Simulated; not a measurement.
# CoO3Y, PBE: a self-consistent calculation at fixed positions

Program: an electronic-structure code (development build), plane waves with its own PAW datasets. The cell is a known structure type with other elements put in, at an estimated volume. It was generated, and needn't be a real material.

## Input

Lengths are in Å, energies in eV and positions fractional. Keys for the starting density, mixing and convergence are left out.

```yaml
crystal:
  lattice:
    - [3.82294049, 0.0, 0.0]
    - [0.0, 3.82294049, 0.0]
    - [0.0, 0.0, 3.82294049]
  symmetry: { detect: false, time_reversal: true }
  atoms:
    - { symbol: Co, position: [0.0, 0.0, 0.0], spin: 4.0 }
    - { symbol: O, position: [0.5, 0.0, 0.0] }
    - { symbol: O, position: [0.0, 0.5, 0.0] }
    - { symbol: O, position: [0.0, 0.0, 0.5] }
    - { symbol: "Y", position: [0.5, 0.5, 0.5] }
kpoints:
  mp_grid: { grid: [5, 5, 5], shift: [0.0, 0.0, 0.0] }
magnetization:
  spin_polarized: true
scf:
  occupations: { method: gaussian, width: 0.0211 }
hamiltonian:
  pseudopotentials: { kind: paw }
  xc: pbe
basis:
  ecutwfc: 420
```

## Result

- Free energy: -10679.7570 eV per cell, -2135.9514 eV per atom (its zero depends on the PAW datasets)
- Energy extrapolated to zero smearing: -10679.7561 eV per cell
- Valence electrons: 46
- k-points at the start of the run: 63
- Spin: collinear
- Total spin moment of the cell: about 1.1 μB

Electrons near each atom are the smooth valence density's integral over a sphere (radii in Å: Co 1.39, O 0.95, Y 1.40). The spheres may overlap, only waves up to 11 Å⁻¹ are summed, and the values aren't ionic charges. The spin moments are the program's own, from other spheres that don't overlap.

| Atom | Electrons | Spin moment, μB |
|---|---|---|
| Co 1 | 17.82 | 1.01 |
| O 2 | 5.67 | 0.00 |
| O 3 | 5.67 | 0.00 |
| O 4 | 5.67 | 0.00 |
| Y 5 | 8.60 | 0.00 |

Long-wave Fourier components of the smooth valence density, as the integral over the cell of the density times exp(-iG·r), in electrons:

| h k l | d, Å | Re | Im |
|---|---|---|---|
| 0 0 1 | 3.823 | 12.3 | 0.00 |
| 0 1 0 | 3.823 | 12.3 | 0.00 |
| 1 0 0 | 3.823 | 12.3 | 0.00 |
| 0 1 1 | 2.703 | 12.2 | 0.00 |
| 0 1 -1 | 2.703 | 12.1 | 0.00 |
| 1 0 1 | 2.703 | 12.1 | 0.00 |
| 1 0 -1 | 2.703 | 12.2 | 0.00 |
| 1 1 0 | 2.703 | 12.2 | 0.00 |
| 1 -1 0 | 2.703 | 12.1 | 0.00 |
| 1 1 1 | 2.207 | -3.33 | 0.00 |
| 1 1 -1 | 2.207 | -3.33 | 0.00 |
| 1 -1 1 | 2.207 | -3.33 | 0.00 |
| 1 -1 -1 | 2.207 | -3.33 | 0.00 |
| 0 0 2 | 1.911 | 20.1 | 0.00 |

This state isn't known to be the ground state.
